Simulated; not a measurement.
# Mn8Sm4, PBE: a self-consistent calculation at fixed positions

Program: an electronic-structure code (development build), plane waves with its own PAW datasets. The cell is a known structure type with other elements put in, then strained and with its atoms displaced. It was generated, and needn't be a real material.

## Input

Lengths are in Å, energies in eV and positions fractional. Keys for the starting density, mixing and convergence are left out.

```yaml
crystal:
  lattice:
    - [2.593912, 4.721719, 0.0671]
    - [-2.659831, 4.759777, -0.0185]
    - [0.139739, 0.045805, 9.039186]
  atoms:
    - { symbol: Mn, position: [0.027567, 0.014887, 0.001687] }
    - { symbol: Mn, position: [0.979949, 0.056951, 0.488624] }
    - { symbol: Mn, position: [0.830103, 0.815908, 0.256435] }
    - { symbol: Mn, position: [0.151783, 0.659508, 0.752121] }
    - { symbol: Mn, position: [0.362181, 0.77266, 0.256809] }
    - { symbol: Mn, position: [0.179288, 0.159004, 0.753022] }
    - { symbol: Mn, position: [0.825968, 0.320488, 0.255182] }
    - { symbol: Mn, position: [0.666596, 0.190582, 0.751378] }
    - { symbol: Sm, position: [0.31993, 0.32346, 0.058053] }
    - { symbol: Sm, position: [0.654916, 0.708698, 0.547356] }
    - { symbol: Sm, position: [0.304698, 0.37787, 0.442081] }
    - { symbol: Sm, position: [0.670314, 0.650051, 0.944456] }
kpoints:
  mp_grid: { grid: [4, 4, 2], shift: [0.0, 0.5, 0.0] }
magnetization:
  spin_polarized: false
scf:
  occupations: { method: cold, width: 0.0349 }
  lower_state_search: "off"
hamiltonian:
  pseudopotentials: { kind: paw }
  xc: pbe
basis:
  ecutwfc: 420
```

## Result

- Free energy: -64144.6864 eV per cell, -5345.3905 eV per atom (its zero depends on the PAW datasets)
- Energy extrapolated to zero smearing: -64144.6859 eV per cell
- Valence electrons: 184
- k-points at the start of the run: 16
- Spin: not polarised

Electrons near each atom are the smooth valence density's integral over a sphere (radii in Å: Mn 1.40, Sm 1.40). The spheres may overlap, only waves up to 11 Å⁻¹ are summed, and the values aren't ionic charges.

| Atom | Electrons |
|---|---|
| Mn 1 | 14.35 |
| Mn 2 | 14.38 |
| Mn 3 | 14.36 |
| Mn 4 | 14.32 |
| Mn 5 | 14.46 |
| Mn 6 | 14.37 |
| Mn 7 | 14.50 |
| Mn 8 | 14.33 |
| Sm 9 | 13.79 |
| Sm 10 | 13.81 |
| Sm 11 | 13.83 |
| Sm 12 | 13.79 |

Long-wave Fourier components of the smooth valence density, as its integral over the cell times exp(-iG·r), in electrons:

| h k l | d, Å | Re | Im |
|---|---|---|---|
| 0 0 1 | 9.035 | -1.29 | -2.30 |
| 1 1 0 | 4.740 | 13.7 | -4.54 |
| 0 1 0 | 4.622 | 6.62 | -2.50 |
| 1 0 0 | 4.566 | 13.7 | -0.39 |
| 0 0 2 | 4.518 | -14.0 | 6.47 |
| 1 1 1 | 4.216 | -7.23 | -5.85 |
| 1 1 -1 | 4.179 | 7.16 | 0.07 |
| 0 1 -1 | 4.154 | -10.5 | -5.32 |
| 1 0 1 | 4.130 | 9.39 | -2.55 |
| 0 1 1 | 4.077 | 10.8 | 2.11 |
| 1 0 -1 | 4.022 | -9.27 | -4.48 |
| 1 1 2 | 3.288 | -5.18 | -3.12 |
| 0 1 -2 | 3.268 | 2.82 | -1.04 |
| 1 0 2 | 3.265 | -1.51 | -0.02 |

This state isn't known to be the ground state.
